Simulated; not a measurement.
# Li4In4O8, a composed functional: a self-consistent calculation at fixed positions

Program: an electronic-structure code (development build), plane waves with its own PAW datasets. The cell is a known structure type with other elements put in, at an estimated volume. It was generated, and needn't be a real material.

## Input

Lengths are in Å, energies in eV and positions fractional. Keys for the starting density, mixing and convergence are left out.

```yaml
crystal:
  lattice:
    - [5.700188, 0.0, 0.0]
    - [0.0, 5.700188, 0.0]
    - [0.0, 0.0, 6.985926]
  atoms:
    - { symbol: Li, position: [0.7959, 0.7959, 0.0] }
    - { symbol: Li, position: [0.7041, 0.2959, 0.25] }
    - { symbol: Li, position: [0.2041, 0.2041, 0.5] }
    - { symbol: Li, position: [0.2959, 0.7041, 0.75] }
    - { symbol: In, position: [0.1839, 0.1839, 0.0] }
    - { symbol: In, position: [0.3161, 0.6839, 0.25] }
    - { symbol: In, position: [0.8161, 0.8161, 0.5] }
    - { symbol: In, position: [0.6839, 0.3161, 0.75] }
    - { symbol: O, position: [0.3421, 0.2847, 0.7767] }
    - { symbol: O, position: [0.2153, 0.8421, 0.0267] }
    - { symbol: O, position: [0.6579, 0.7153, 0.2767] }
    - { symbol: O, position: [0.7847, 0.1579, 0.5267] }
    - { symbol: O, position: [0.8421, 0.2153, 0.9733] }
    - { symbol: O, position: [0.7153, 0.6579, 0.7233] }
    - { symbol: O, position: [0.1579, 0.7847, 0.4733] }
    - { symbol: O, position: [0.2847, 0.3421, 0.2233] }
kpoints:
  mp_grid: { grid: [3, 3, 3], shift: [0.0, 0.0, 0.5] }
magnetization:
  spin_polarized: false
scf:
  occupations: { method: fermi_dirac, width: 0.0416 }
  lower_state_search: "off"
hamiltonian:
  pseudopotentials: { kind: paw }
  xc: { exchange: r2scan, correlation: pbe }
basis:
  ecutwfc: 500
```

## Result

- Free energy: -27820.6784 eV per cell, -1738.7924 eV per atom (its zero depends on the PAW datasets)
- Energy extrapolated to zero smearing: -27820.6784 eV per cell
- Valence electrons: 112
- k-points at the start of the run: 6
- Spin: not polarised

Electrons near each atom are the smooth valence density's integral over a sphere (radii in Å: Li 1.40, In 1.40, O 0.95). The spheres may overlap, only waves up to 11 Å⁻¹ are summed, and the values aren't ionic charges.

| Atom | Electrons |
|---|---|
| Li 1 | 2.65 |
| Li 2 | 2.65 |
| Li 3 | 2.65 |
| Li 4 | 2.65 |
| In 5 | 12.43 |
| In 6 | 12.43 |
| In 7 | 12.43 |
| In 8 | 12.43 |
| O 9 | 5.83 |
| O 10 | 5.83 |
| O 11 | 5.83 |
| O 12 | 5.83 |
| O 13 | 5.83 |
| O 14 | 5.83 |
| O 15 | 5.83 |
| O 16 | 5.83 |

Long-wave Fourier components of the smooth valence density, as the integral over the cell of the density times exp(-iG·r), in electrons:

| h k l | d, Å | Re | Im |
|---|---|---|---|
| 0 1 1 | 4.417 | 18.2 | -18.2 |
| 0 1 -1 | 4.417 | -18.2 | -18.2 |
| 1 0 1 | 4.417 | -18.2 | -18.2 |
| 1 0 -1 | 4.417 | 18.2 | -18.2 |
| 1 1 0 | 4.031 | 11.7 | 0.00 |
| 1 -1 0 | 4.031 | 11.7 | 0.00 |
| 1 1 1 | 3.491 | 0.00 | -14.9 |
| 1 1 -1 | 3.491 | 0.00 | -14.9 |
| 1 -1 1 | 3.491 | 14.9 | 0.00 |
| 1 -1 -1 | 3.491 | -14.9 | 0.00 |
| 0 1 2 | 2.978 | 27.5 | 0.00 |
| 0 1 -2 | 2.978 | 27.5 | 0.00 |
| 1 0 2 | 2.978 | 27.5 | 0.00 |
| 1 0 -2 | 2.978 | 27.5 | 0.00 |

This state isn't known to be the ground state.
